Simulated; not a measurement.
# Sn2Li2Pd4C, a composed functional: a self-consistent calculation at fixed positions

Program: an electronic-structure code (development build), plane waves with its own PAW datasets. The cell is a crystal's, with a point defect. It was generated, and needn't be a real material.

## Input

Lengths are in Å, energies in eV and positions fractional. Keys for the starting density, mixing and convergence are left out.

```yaml
crystal:
  lattice:
    - [-6.175326, 3.225441, 3.172218]
    - [3.201531, 0.035009, 3.364945]
    - [3.111381, 3.147719, 0.125159]
  atoms:
    - { symbol: Sn, position: [0.012451, 0.013166, 0.999501] }
    - { symbol: Sn, position: [0.486738, 0.491614, 0.519776] }
    - { symbol: Li, position: [0.239371, 0.75863, 0.719927] }
    - { symbol: Li, position: [0.750923, 0.22725, 0.246135] }
    - { symbol: Pd, position: [0.115846, 0.399434, 0.330803] }
    - { symbol: Pd, position: [0.604467, 0.879969, 0.868381] }
    - { symbol: Pd, position: [0.360458, 0.143702, 0.119183] }
    - { symbol: Pd, position: [0.864709, 0.613524, 0.631507] }
    - { symbol: C, position: [0.323841, 0.511278, 0.151447] }
kpoints:
  mp_grid: { grid: [3, 5, 5], shift: [0.0, 0.0, 0.0] }
magnetization:
  spin_polarized: false
scf:
  occupations: { method: tetrahedron }
  lower_state_search: "off"
hamiltonian:
  pseudopotentials: { kind: paw }
  xc: { exchange: slater, correlation: pbe }
basis:
  ecutwfc: 420
```

## Result

- Free energy: -39452.6609 eV per cell, -4383.6290 eV per atom (its zero depends on the PAW datasets)
- Valence electrons: 110
- k-points at the start of the run: 38
- Spin: not polarised

Electrons near each atom are the smooth valence density's integral over a sphere (radii in Å: Sn 1.40, Li 1.40, Pd 1.40, C 1.06). The spheres may overlap, only waves up to 11 Å⁻¹ are summed, and the values aren't ionic charges.

| Atom | Electrons |
|---|---|
| Sn 1 | 12.40 |
| Sn 2 | 13.03 |
| Li 3 | 3.80 |
| Li 4 | 2.92 |
| Pd 5 | 17.77 |
| Pd 6 | 17.23 |
| Pd 7 | 17.70 |
| Pd 8 | 17.22 |
| C 9 | 4.49 |

Long-wave Fourier components of the smooth valence density, as its integral over the cell times exp(-iG·r), in electrons:

| h k l | d, Å | Re | Im |
|---|---|---|---|
| 1 0 0 | 7.320 | -1.83 | -6.42 |
| 0 1 0 | 3.951 | -5.50 | -1.51 |
| 1 -1 -1 | 3.834 | -2.27 | 4.31 |
| 0 1 1 | 3.764 | 11.0 | 0.26 |
| 0 0 1 | 3.764 | 4.70 | -2.07 |
| 1 -1 0 | 3.713 | 13.6 | 2.81 |
| 2 0 0 | 3.660 | 13.5 | 2.27 |
| 1 0 -1 | 3.576 | 19.3 | -1.25 |
| 1 1 0 | 3.281 | -26.8 | 0.95 |
| 1 0 1 | 3.157 | -28.9 | -8.77 |
| 2 -1 -1 | 3.119 | -24.2 | -5.92 |
| 1 1 1 | 3.009 | 2.46 | -0.18 |
| 2 -1 0 | 2.907 | -0.48 | -5.63 |
| 2 0 -1 | 2.850 | 1.22 | -6.20 |

This state isn't known to be the ground state.
